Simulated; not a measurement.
# IrLiGa2, PBE: a self-consistent calculation at fixed positions

Program: an electronic-structure code (development build), plane waves with its own PAW datasets. The cell matches entry 1527263 of the Crystallography Open Database, at 1.021 times its volume per atom.

## Input

Lengths are in Å, energies in eV and positions fractional. Keys for the starting density, mixing and convergence are left out.

```yaml
crystal:
  lattice:
    - [0.0, 3.023199, 3.023199]
    - [3.023199, 0.0, 3.023199]
    - [3.023199, 3.023199, 0.0]
  atoms:
    - { symbol: Ir, position: [0.0, 0.0, 0.0] }
    - { symbol: Li, position: [0.5, 0.5, 0.5] }
    - { symbol: Ga, position: [0.25, 0.25, 0.25] }
    - { symbol: Ga, position: [0.75, 0.75, 0.75] }
kpoints:
  mp_grid: { grid: [5, 5, 5], shift: [0.0, 0.0, 0.0] }
magnetization:
  spin_polarized: false
scf:
  occupations: { method: fermi_dirac }
  lower_state_search: "off"
hamiltonian:
  pseudopotentials: { kind: paw }
  xc: pbe
basis:
  ecutwfc: 420
```

## Result

- Free energy: -19707.9535 eV per cell, -4926.9884 eV per atom (its zero depends on the PAW datasets)
- Energy extrapolated to zero smearing: -19707.9199 eV per cell
- Valence electrons: 46
- k-points at the start of the run: 10
- Spin: not polarised

Electrons near each atom are the smooth valence density's integral over a sphere (radii in Å: Ir 1.40, Li 1.40, Ga 1.40). The spheres may overlap, only waves up to 11 Å⁻¹ are summed, and the values aren't ionic charges.

| Atom | Electrons |
|---|---|
| Ir 1 | 16.22 |
| Li 2 | 3.20 |
| Ga 3 | 12.25 |
| Ga 4 | 12.25 |

Long-wave Fourier components of the smooth valence density, as the integral over the cell of the density times exp(-iG·r), in electrons:

| h k l | d, Å | Re | Im |
|---|---|---|---|
| 0 0 1 | 3.491 | 9.37 | 0.00 |
| 0 1 0 | 3.491 | 9.37 | 0.00 |
| 1 0 0 | 3.491 | 9.37 | 0.00 |
| 1 1 1 | 3.491 | 9.37 | 0.00 |
| 0 1 1 | 3.023 | -6.27 | 0.00 |
| 1 0 1 | 3.023 | -6.27 | 0.00 |
| 1 1 0 | 3.023 | -6.27 | 0.00 |
| 0 1 -1 | 2.138 | 22.4 | 0.00 |
| 1 0 -1 | 2.138 | 22.4 | 0.00 |
| 1 1 2 | 2.138 | 22.4 | 0.00 |
| 1 2 1 | 2.138 | 22.4 | 0.00 |
| 1 -1 0 | 2.138 | 22.4 | 0.00 |
| 2 1 1 | 2.138 | 22.4 | 0.00 |
| 0 1 2 | 1.823 | 3.27 | 0.00 |

This state isn't known to be the ground state.
